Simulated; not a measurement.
# Sb2YIO3, a composed functional: a self-consistent calculation at fixed positions

Program: an electronic-structure code (development build), plane waves with its own PAW datasets. The cell is a crystal's, with a point defect. It was generated, and needn't be a real material.

## Input

Lengths are in Å, energies in eV and positions fractional. Keys for the starting density, mixing and convergence are left out.

```yaml
crystal:
  lattice:
    - [3.728701, 0.008429, -0.029551]
    - [0.008429, 3.806063, -0.033299]
    - [-0.072421, -0.081606, 9.152469]
  atoms:
    - { symbol: Sb, position: [0.499357, 0.499166, 0.736752] }
    - { symbol: Sb, position: [0.501978, 0.499388, 0.254239] }
    - { symbol: "Y", position: [0.00162, 0.993222, 0.997067] }
    - { symbol: I, position: [0.004618, 0.999219, 0.500127] }
    - { symbol: O, position: [0.005451, 0.496889, 0.859038] }
    - { symbol: O, position: [0.487343, 0.993098, 0.139649] }
    - { symbol: O, position: [0.001582, 0.4979, 0.144024] }
kpoints:
  mp_grid: { grid: [5, 5, 2], shift: [0.5, 0.0, 0.5] }
magnetization:
  spin_polarized: false
scf:
  occupations: { method: gaussian, width: 0.2156 }
  lower_state_search: "off"
hamiltonian:
  pseudopotentials: { kind: paw }
  xc: { exchange: r2scan, correlation: pbesol }
total_charge: 1
basis:
  ecutwfc: 500
```

## Result

- Free energy: -26146.0462 eV per cell, -3735.1495 eV per atom (its zero depends on the PAW datasets)
- Energy extrapolated to zero smearing: -26146.0279 eV per cell
- Valence electrons: 75
- k-points at the start of the run: 25
- Spin: not polarised

Electrons near each atom are the smooth valence density's integral over a sphere (radii in Å: Sb 1.40, Y 1.40, I 1.40, O 0.95). The spheres may overlap, only waves up to 11 Å⁻¹ are summed, and the values aren't ionic charges.

| Atom | Electrons |
|---|---|
| Sb 1 | 12.80 |
| Sb 2 | 12.96 |
| Y 3 | 8.92 |
| I 4 | 15.01 |
| O 5 | 5.75 |
| O 6 | 5.77 |
| O 7 | 5.80 |

Long-wave Fourier components of the smooth valence density, as its integral over the cell times exp(-iG·r), in electrons:

| h k l | d, Å | Re | Im |
|---|---|---|---|
| 0 0 1 | 9.150 | 3.39 | -4.43 |
| 0 0 2 | 4.575 | -5.11 | -6.31 |
| 0 1 0 | 3.806 | -6.99 | 0.31 |
| 1 0 0 | 3.728 | 3.05 | -0.95 |
| 0 1 -1 | 3.536 | -7.37 | 3.75 |
| 0 1 1 | 3.492 | -6.94 | -3.22 |
| 1 0 -1 | 3.472 | -0.91 | -3.84 |
| 1 0 1 | 3.434 | -1.00 | 3.57 |
| 0 0 3 | 3.050 | -14.1 | -1.64 |
| 0 1 -2 | 2.951 | 33.1 | 3.80 |
| 1 0 -2 | 2.913 | 31.2 | -5.71 |
| 0 1 2 | 2.901 | 33.0 | -3.08 |
| 1 0 2 | 2.868 | 30.2 | 5.03 |
| 1 1 0 | 2.669 | 16.9 | -0.54 |

This state isn't known to be the ground state.
